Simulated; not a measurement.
# Rb2O7N2F2, r2SCAN: a self-consistent calculation at fixed positions

Program: an electronic-structure code (development build), plane waves with its own PAW datasets. The cell is a known structure type with other elements put in, then strained and with its atoms displaced. It was generated, and needn't be a real material.

## Input

Lengths are in Å, energies in eV and positions fractional. Keys for the starting density, mixing and convergence are left out.

```yaml
crystal:
  lattice:
    - [-5.591224, -0.031895, 0.020489]
    - [-0.019449, -0.066512, 5.200357]
    - [0.036717, 7.923752, 2.498155]
  atoms:
    - { symbol: Rb, position: [0.99837, 0.118522, 0.768249] }
    - { symbol: Rb, position: [0.990465, 0.87353, 0.243155] }
    - { symbol: O, position: [0.486851, 0.278439, 0.770744] }
    - { symbol: O, position: [0.486755, 0.056507, 0.228431] }
    - { symbol: O, position: [0.290041, 0.699572, 0.612685] }
    - { symbol: O, position: [0.706106, 0.311306, 0.38164] }
    - { symbol: O, position: [0.715358, 0.674237, 0.632168] }
    - { symbol: O, position: [0.284918, 0.293265, 0.371041] }
    - { symbol: "N", position: [0.511802, 0.533434, 0.681106] }
    - { symbol: "N", position: [0.508288, 0.215546, 0.318201] }
    - { symbol: F, position: [0.759186, 0.782406, 0.006403] }
    - { symbol: F, position: [0.262456, 0.744215, 0.99165] }
    - { symbol: O, position: [0.00536, 0.295576, 0.002305] }
kpoints:
  mp_grid: { grid: [3, 4, 3], shift: [0.5, 0.5, 0.0] }
magnetization:
  spin_polarized: false
scf:
  occupations: { method: fermi_dirac }
  lower_state_search: "off"
hamiltonian:
  pseudopotentials: { kind: paw }
  xc: r2scan
total_charge: -2
basis:
  ecutwfc: 500
```

## Result

- Free energy: -12903.5692 eV per cell, -992.5822 eV per atom (its zero depends on the PAW datasets)
- Energy extrapolated to zero smearing: -12903.3949 eV per cell
- Valence electrons: 86
- k-points at the start of the run: 18
- Spin: not polarised

Electrons near each atom are the smooth valence density's integral over a sphere (radii in Å: Rb 1.40, O 0.95, N 1.02, F 0.96). The spheres may overlap, only waves up to 11 Å⁻¹ are summed, and the values aren't ionic charges.

| Atom | Electrons |
|---|---|
| Rb 1 | 7.56 |
| Rb 2 | 7.55 |
| O 3 | 5.77 |
| O 4 | 5.91 |
| O 5 | 5.55 |
| O 6 | 5.73 |
| O 7 | 5.74 |
| O 8 | 5.68 |
| N 9 | 5.55 |
| N 10 | 5.85 |
| F 11 | 6.63 |
| F 12 | 6.59 |
| O 13 | 5.31 |

Long-wave Fourier components of the smooth valence density, as its integral over the cell times exp(-iG·r), in electrons:

| h k l | d, Å | Re | Im |
|---|---|---|---|
| 0 0 1 | 7.955 | 2.11 | -0.12 |
| 1 0 0 | 5.591 | -5.42 | -0.23 |
| 0 1 0 | 4.979 | 2.19 | -2.50 |
| 0 1 1 | 4.905 | 1.35 | -2.66 |
| 1 0 -1 | 4.599 | 11.6 | -0.09 |
| 1 0 1 | 4.550 | 11.7 | -0.15 |
| 0 0 2 | 3.977 | -7.38 | 0.78 |
| 0 1 -1 | 3.761 | 13.1 | 17.0 |
| 1 1 0 | 3.738 | 6.14 | 4.62 |
| 1 -1 0 | 3.699 | 7.36 | -4.45 |
| 1 1 1 | 3.693 | 6.90 | 6.70 |
| 1 -1 -1 | 3.681 | 7.69 | -0.90 |
| 0 1 2 | 3.666 | 13.1 | 17.8 |
| 1 0 -2 | 3.259 | 6.67 | -0.86 |

This state isn't known to be the ground state.
